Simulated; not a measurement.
# BaAl2S4, r2SCAN: a self-consistent calculation at fixed positions

Program: an electronic-structure code (development build), plane waves with its own PAW datasets. The cell is a crystal's, with a point defect. It was generated, and needn't be a real material.

## Input

Lengths are in Å, energies in eV and positions fractional. Keys for the starting density, mixing and convergence are left out.

```yaml
crystal:
  lattice:
    - [-0.003047, 5.717371, 0.001003]
    - [5.703508, -0.003047, -0.008295]
    - [2.858446, 2.856169, -5.64494]
  atoms:
    - { symbol: Ba, position: [0.996745, 0.005813, 0.995408] }
    - { symbol: Al, position: [0.758763, 0.251964, 0.502163] }
    - { symbol: S, position: [0.382704, 0.389981, 0.738821] }
    - { symbol: S, position: [0.604346, 0.108741, 0.272965] }
    - { symbol: S, position: [0.885431, 0.863795, 0.742687] }
    - { symbol: S, position: [0.136187, 0.627523, 0.253236] }
    - { symbol: Al, position: [0.498148, 0.509799, 0.998447] }
kpoints:
  mp_grid: { grid: [4, 4, 3], shift: [0.5, 0.0, 0.0] }
magnetization:
  spin_polarized: false
scf:
  occupations: { method: methfessel_paxton, width: 0.1047 }
  lower_state_search: "off"
hamiltonian:
  pseudopotentials: { kind: paw }
  xc: r2scan
basis:
  ecutwfc: 500
```

## Result

- Free energy: -10673.9735 eV per cell, -1524.8534 eV per atom (its zero depends on the PAW datasets)
- Energy extrapolated to zero smearing: -10673.9735 eV per cell
- Valence electrons: 40
- k-points at the start of the run: 24
- Spin: not polarised

Electrons near each atom are the smooth valence density's integral over a sphere (radii in Å: Ba 1.40, Al 1.40, S 1.32). The spheres may overlap, only waves up to 11 Å⁻¹ are summed, and the values aren't ionic charges.

| Atom | Electrons |
|---|---|
| Ba 1 | 7.82 |
| Al 2 | 1.82 |
| S 3 | 5.41 |
| S 4 | 5.38 |
| S 5 | 5.44 |
| S 6 | 5.42 |
| Al 7 | 1.84 |

Long-wave Fourier components of the smooth valence density, as its integral over the cell times exp(-iG·r), in electrons:

| h k l | d, Å | Re | Im |
|---|---|---|---|
| 0 0 1 | 5.641 | 5.68 | 0.27 |
| 1 0 0 | 5.101 | 4.60 | 0.84 |
| 1 0 1 | 5.099 | 4.94 | -0.76 |
| 0 1 1 | 5.096 | 4.69 | 1.01 |
| 0 1 0 | 5.084 | 4.95 | -0.66 |
| 1 -1 0 | 4.040 | 5.31 | 0.17 |
| 1 1 1 | 4.036 | 5.32 | 0.10 |
| 1 -1 -1 | 3.288 | 4.99 | -12.2 |
| 1 1 2 | 3.285 | 4.92 | -12.3 |
| 1 -1 1 | 3.281 | 5.72 | 12.7 |
| 1 1 0 | 3.280 | 5.17 | 12.2 |
| 0 1 2 | 3.144 | 3.97 | -0.18 |
| 1 0 -1 | 3.143 | 4.17 | -0.89 |
| 1 0 2 | 3.142 | 3.20 | 0.61 |

This state isn't known to be the ground state.
